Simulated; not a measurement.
# S2CLi2, PBE: a self-consistent calculation at fixed positions

Program: an electronic-structure code (development build), plane waves with its own PAW datasets. The cell is a known structure type with other elements put in, at an estimated volume. It was generated, and needn't be a real material.

## Input

Lengths are in Å, energies in eV and positions fractional. Keys for the starting density, mixing and convergence are left out.

```yaml
crystal:
  lattice:
    - [0.0, 4.370832, 0.0]
    - [4.370832, 0.0, 0.0]
    - [2.185416, 2.185416, -5.137831]
  atoms:
    - { symbol: S, position: [0.1419, 0.1419, 0.7162] }
    - { symbol: S, position: [0.8581, 0.8581, 0.2838] }
    - { symbol: C, position: [0.0, 0.0, 0.0] }
    - { symbol: Li, position: [0.75, 0.25, 0.5] }
    - { symbol: Li, position: [0.25, 0.75, 0.5] }
kpoints:
  mp_grid: { grid: [5, 5, 4], shift: [0.0, 0.0, 0.0] }
magnetization:
  spin_polarized: false
scf:
  occupations: { method: fermi_dirac }
  lower_state_search: "off"
hamiltonian:
  pseudopotentials: { kind: paw }
  xc: pbe
basis:
  ecutwfc: 420
```

## Result

- Free energy: -2462.8347 eV per cell, -492.5669 eV per atom (its zero depends on the PAW datasets)
- Energy extrapolated to zero smearing: -2462.7788 eV per cell
- Valence electrons: 22
- k-points at the start of the run: 33
- Spin: not polarised

Electrons near each atom are the smooth valence density's integral over a sphere (radii in Å: S 1.32, C 1.06, Li 1.40). The spheres may overlap, only waves up to 11 Å⁻¹ are summed, and the values aren't ionic charges.

| Atom | Electrons |
|---|---|
| S 1 | 6.19 |
| S 2 | 6.19 |
| C 3 | 4.88 |
| Li 4 | 2.90 |
| Li 5 | 2.90 |

Long-wave Fourier components of the smooth valence density, as its integral over the cell times exp(-iG·r), in electrons:

| h k l | d, Å | Re | Im |
|---|---|---|---|
| 0 0 1 | 5.138 | -3.44 | 0.00 |
| 0 1 0 | 4.022 | 7.81 | 0.00 |
| 0 1 1 | 4.022 | 7.81 | 0.00 |
| 1 0 0 | 4.022 | 7.81 | 0.00 |
| 1 0 1 | 4.022 | 7.81 | 0.00 |
| 1 1 1 | 3.091 | 4.17 | 0.00 |
| 1 -1 0 | 3.091 | 4.16 | 0.00 |
| 0 1 2 | 2.696 | -1.80 | 0.00 |
| 0 1 -1 | 2.696 | -1.80 | 0.00 |
| 1 0 2 | 2.696 | -1.80 | 0.00 |
| 1 0 -1 | 2.696 | -1.80 | 0.00 |
| 1 1 0 | 2.648 | 4.72 | 0.00 |
| 1 1 2 | 2.648 | 4.72 | 0.00 |
| 1 -1 1 | 2.648 | 4.73 | 0.00 |

This state isn't known to be the ground state.
